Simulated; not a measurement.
# Sb4Mn2O10, r2SCAN: a self-consistent calculation at fixed positions

Program: an electronic-structure code (development build), plane waves with its own PAW datasets. The cell is a known structure type with other elements put in, at an estimated volume. It was generated, and needn't be a real material.

## Input

Lengths are in Å, energies in eV and positions fractional. Keys for the starting density, mixing and convergence are left out.

```yaml
crystal:
  lattice:
    - [0.0, 4.729432, 0.0]
    - [8.876319, -2.364716, 0.0]
    - [0.487213, 0.0, -5.405826]
  atoms:
    - { symbol: Sb, position: [0.88154, 0.32252, 0.8486] }
    - { symbol: Sb, position: [0.55902, 0.67748, 0.6514] }
    - { symbol: Sb, position: [0.11846, 0.67748, 0.1514] }
    - { symbol: Sb, position: [0.44098, 0.32252, 0.3486] }
    - { symbol: Mn, position: [0.37157, 0.0, 0.75], spin: 4.5 }
    - { symbol: Mn, position: [0.62843, 0.0, 0.25], spin: -4.5 }
    - { symbol: O, position: [0.0412, 0.0, 0.75] }
    - { symbol: O, position: [0.9588, 0.0, 0.25] }
    - { symbol: O, position: [0.5673, 0.1434, 0.978] }
    - { symbol: O, position: [0.4239, 0.8566, 0.522] }
    - { symbol: O, position: [0.4327, 0.8566, 0.022] }
    - { symbol: O, position: [0.5761, 0.1434, 0.478] }
    - { symbol: O, position: [0.6204, 0.4124, 0.6488] }
    - { symbol: O, position: [0.208, 0.5876, 0.8512] }
    - { symbol: O, position: [0.3796, 0.5876, 0.3512] }
    - { symbol: O, position: [0.792, 0.4124, 0.1488] }
kpoints:
  mp_grid: { grid: [4, 2, 4], shift: [0.0, 0.0, 0.0] }
magnetization:
  spin_polarized: true
scf:
  occupations: { method: fermi_dirac }
hamiltonian:
  pseudopotentials: { kind: paw }
  xc: r2scan
basis:
  ecutwfc: 500
```

## Result

- Free energy: -39486.7192 eV per cell, -2467.9199 eV per atom (its zero depends on the PAW datasets)
- Energy extrapolated to zero smearing: -39486.7027 eV per cell
- Valence electrons: 150
- k-points at the start of the run: 20
- Spin: collinear
- Total spin moment of the cell: about 0.0 μB

Electrons near each atom are the smooth valence density's integral over a sphere (radii in Å: Sb 1.40, Mn 1.40, O 0.95). The spheres may overlap, only waves up to 11 Å⁻¹ are summed, and the values aren't ionic charges. The spin moments are the program's own, from other spheres that don't overlap.

| Atom | Electrons | Spin moment, μB |
|---|---|---|
| Sb 1 | 13.43 | 0.00 |
| Sb 2 | 13.43 | 0.00 |
| Sb 3 | 13.43 | 0.00 |
| Sb 4 | 13.43 | 0.00 |
| Mn 5 | 16.16 | 1.94 |
| Mn 6 | 16.16 | -1.94 |
| O 7 | 5.77 | 0.28 |
| O 8 | 5.77 | -0.28 |
| O 9 | 5.80 | 0.00 |
| O 10 | 5.80 | 0.00 |
| O 11 | 5.80 | 0.00 |
| O 12 | 5.80 | 0.00 |
| O 13 | 5.82 | 0.00 |
| O 14 | 5.82 | 0.00 |
| O 15 | 5.82 | 0.00 |
| O 16 | 5.82 | 0.00 |

Long-wave Fourier components of the smooth valence density, as its integral over the cell times exp(-iG·r), in electrons:

| h k l | d, Å | Re | Im |
|---|---|---|---|
| 0 1 0 | 8.841 | 10.4 | 0.00 |
| 1 0 0 | 4.569 | -34.9 | 0.00 |
| 1 -1 0 | 4.569 | -34.9 | 0.00 |
| 0 2 0 | 4.420 | 12.3 | 0.00 |
| 1 1 0 | 3.689 | 9.40 | 0.00 |
| 1 -2 0 | 3.689 | 9.40 | 0.00 |
| 1 0 1 | 3.530 | 28.6 | 0.00 |
| 1 -1 -1 | 3.530 | -28.6 | 0.00 |
| 1 0 -1 | 3.450 | 19.9 | 0.00 |
| 1 -1 1 | 3.450 | -19.9 | 0.00 |
| 1 1 1 | 3.130 | 38.6 | 0.00 |
| 1 -2 -1 | 3.130 | -38.6 | 0.00 |
| 1 1 -1 | 2.970 | -41.5 | 0.00 |
| 1 -2 1 | 2.970 | 41.5 | 0.00 |

This state isn't known to be the ground state.
